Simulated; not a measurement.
# SbNi2Li3O6, PBE: a self-consistent calculation at fixed positions

Program: an electronic-structure code (development build), plane waves with its own PAW datasets. The cell is strained, with displaced atoms. It was generated, and needn't be a real material.

## Input

Lengths are in Å, energies in eV and positions fractional. Keys for the starting density, mixing and convergence are left out.

```yaml
crystal:
  lattice:
    - [2.532522, 4.402388, -0.006464]
    - [2.538222, -4.405682, 0.124362]
    - [1.590202, 0.069738, -4.801254]
  atoms:
    - { symbol: Sb, position: [0.035241, 0.984144, 0.016529] }
    - { symbol: Ni, position: [0.364708, 0.70677, 0.954949] }
    - { symbol: Ni, position: [0.677419, 0.336311, 0.990046] }
    - { symbol: Li, position: [0.124149, 0.823322, 0.504665] }
    - { symbol: Li, position: [0.876093, 0.194988, 0.472463] }
    - { symbol: Li, position: [0.456909, 0.472908, 0.520484] }
    - { symbol: O, position: [0.729183, 0.728967, 0.79435] }
    - { symbol: O, position: [0.221114, 0.217907, 0.225372] }
    - { symbol: O, position: [0.359127, 0.068641, 0.799298] }
    - { symbol: O, position: [0.915367, 0.583209, 0.237297] }
    - { symbol: O, position: [0.614604, 0.931024, 0.259331] }
    - { symbol: O, position: [0.096373, 0.410909, 0.726051] }
kpoints:
  mp_grid: { grid: [4, 4, 4], shift: [0.5, 0.5, 0.5] }
magnetization:
  spin_polarized: false
scf:
  occupations: { method: fermi_dirac }
  lower_state_search: "off"
hamiltonian:
  pseudopotentials: { kind: paw }
  xc: pbe
basis:
  ecutwfc: 420
```

## Result

- Free energy: -22178.9458 eV per cell, -1848.2455 eV per atom (its zero depends on the PAW datasets)
- Energy extrapolated to zero smearing: -22178.7688 eV per cell
- Valence electrons: 96
- k-points at the start of the run: 32
- Spin: not polarised

Electrons near each atom are the smooth valence density's integral over a sphere (radii in Å: Sb 1.40, Ni 1.38, Li 1.40, O 0.95). The spheres may overlap, only waves up to 11 Å⁻¹ are summed, and the values aren't ionic charges.

| Atom | Electrons |
|---|---|
| Sb 1 | 15.33 |
| Ni 2 | 18.11 |
| Ni 3 | 17.95 |
| Li 4 | 3.41 |
| Li 5 | 3.80 |
| Li 6 | 3.64 |
| O 7 | 5.75 |
| O 8 | 5.94 |
| O 9 | 6.08 |
| O 10 | 5.77 |
| O 11 | 5.63 |
| O 12 | 5.67 |

Long-wave Fourier components of the smooth valence density, as its integral over the cell times exp(-iG·r), in electrons:

| h k l | d, Å | Re | Im |
|---|---|---|---|
| 0 0 1 | 4.835 | 38.9 | 3.67 |
| 1 -1 0 | 4.403 | -3.33 | -3.44 |
| 0 1 0 | 4.267 | -0.74 | 2.11 |
| 1 0 0 | 4.230 | -3.34 | -1.68 |
| 1 0 1 | 3.718 | -2.89 | -4.81 |
| 0 1 1 | 3.672 | -3.37 | -1.83 |
| 1 -1 1 | 3.304 | -7.13 | -8.33 |
| 1 -1 -1 | 3.209 | -2.53 | -4.04 |
| 0 1 -1 | 2.872 | 3.17 | 6.61 |
| 1 0 -1 | 2.829 | -12.3 | 5.81 |
| 1 -2 0 | 2.522 | 26.5 | 0.06 |
| 2 -1 0 | 2.500 | 23.6 | -8.49 |
| 1 1 1 | 2.478 | 26.6 | -5.29 |
| 1 1 0 | 2.425 | 12.8 | -9.57 |

This state isn't known to be the ground state.
